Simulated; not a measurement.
# Cr2Os2Nd, PBE: a self-consistent calculation at fixed positions

Program: an electronic-structure code (development build), plane waves with its own PAW datasets. The cell is a known structure type with other elements put in, then strained and with its atoms displaced. It was generated, and needn't be a real material.

## Input

Lengths are in Å, energies in eV and positions fractional. Keys for the starting density, mixing and convergence are left out.

```yaml
crystal:
  lattice:
    - [-0.008658, 4.025778, 0.00139]
    - [4.038676, -0.008658, 0.050025]
    - [1.955663, 2.006911, -4.822944]
  atoms:
    - { symbol: Cr, position: [0.31439, 0.433396, 0.247188] }
    - { symbol: Cr, position: [0.564145, 0.60166, 0.777205] }
    - { symbol: Os, position: [0.766941, 0.211939, 0.531134] }
    - { symbol: Os, position: [0.296169, 0.771549, 0.491043] }
    - { symbol: Nd, position: [0.049547, 0.026453, 0.986362] }
kpoints:
  mp_grid: { grid: [5, 5, 4], shift: [0.0, 0.0, 0.0] }
magnetization:
  spin_polarized: false
scf:
  occupations: { method: fermi_dirac }
  lower_state_search: "off"
hamiltonian:
  pseudopotentials: { kind: paw }
  xc: pbe
basis:
  ecutwfc: 420
```

## Result

- Free energy: -36851.8937 eV per cell, -7370.3787 eV per atom (its zero depends on the PAW datasets)
- Energy extrapolated to zero smearing: -36851.6242 eV per cell
- Valence electrons: 74
- k-points at the start of the run: 51
- Spin: not polarised

Electrons near each atom are the smooth valence density's integral over a sphere (radii in Å: Cr 1.40, Os 1.40, Nd 1.40). The spheres may overlap, only waves up to 11 Å⁻¹ are summed, and the values aren't ionic charges.

| Atom | Electrons |
|---|---|
| Cr 1 | 14.51 |
| Cr 2 | 14.51 |
| Os 3 | 15.31 |
| Os 4 | 15.33 |
| Nd 5 | 11.78 |

Long-wave Fourier components of the smooth valence density, as its integral over the cell times exp(-iG·r), in electrons:

| h k l | d, Å | Re | Im |
|---|---|---|---|
| 0 0 1 | 4.848 | -12.8 | 2.47 |
| 0 1 0 | 3.760 | -6.03 | 0.87 |
| 1 0 0 | 3.719 | -8.08 | -7.84 |
| 1 0 1 | 3.717 | -8.30 | -6.66 |
| 0 1 1 | 3.695 | -5.28 | 1.67 |
| 1 -1 0 | 2.857 | 4.90 | 11.8 |
| 1 1 1 | 2.845 | 6.59 | 4.88 |
| 0 1 -1 | 2.554 | 7.46 | -2.08 |
| 1 0 -1 | 2.521 | 17.2 | 2.28 |
| 1 0 2 | 2.519 | 16.3 | 0.59 |
| 0 1 2 | 2.493 | 15.9 | -3.09 |
| 1 -1 1 | 2.480 | 23.2 | -2.46 |
| 1 1 0 | 2.473 | 21.9 | -3.12 |
| 1 -1 -1 | 2.443 | 16.3 | -5.07 |

This state isn't known to be the ground state.
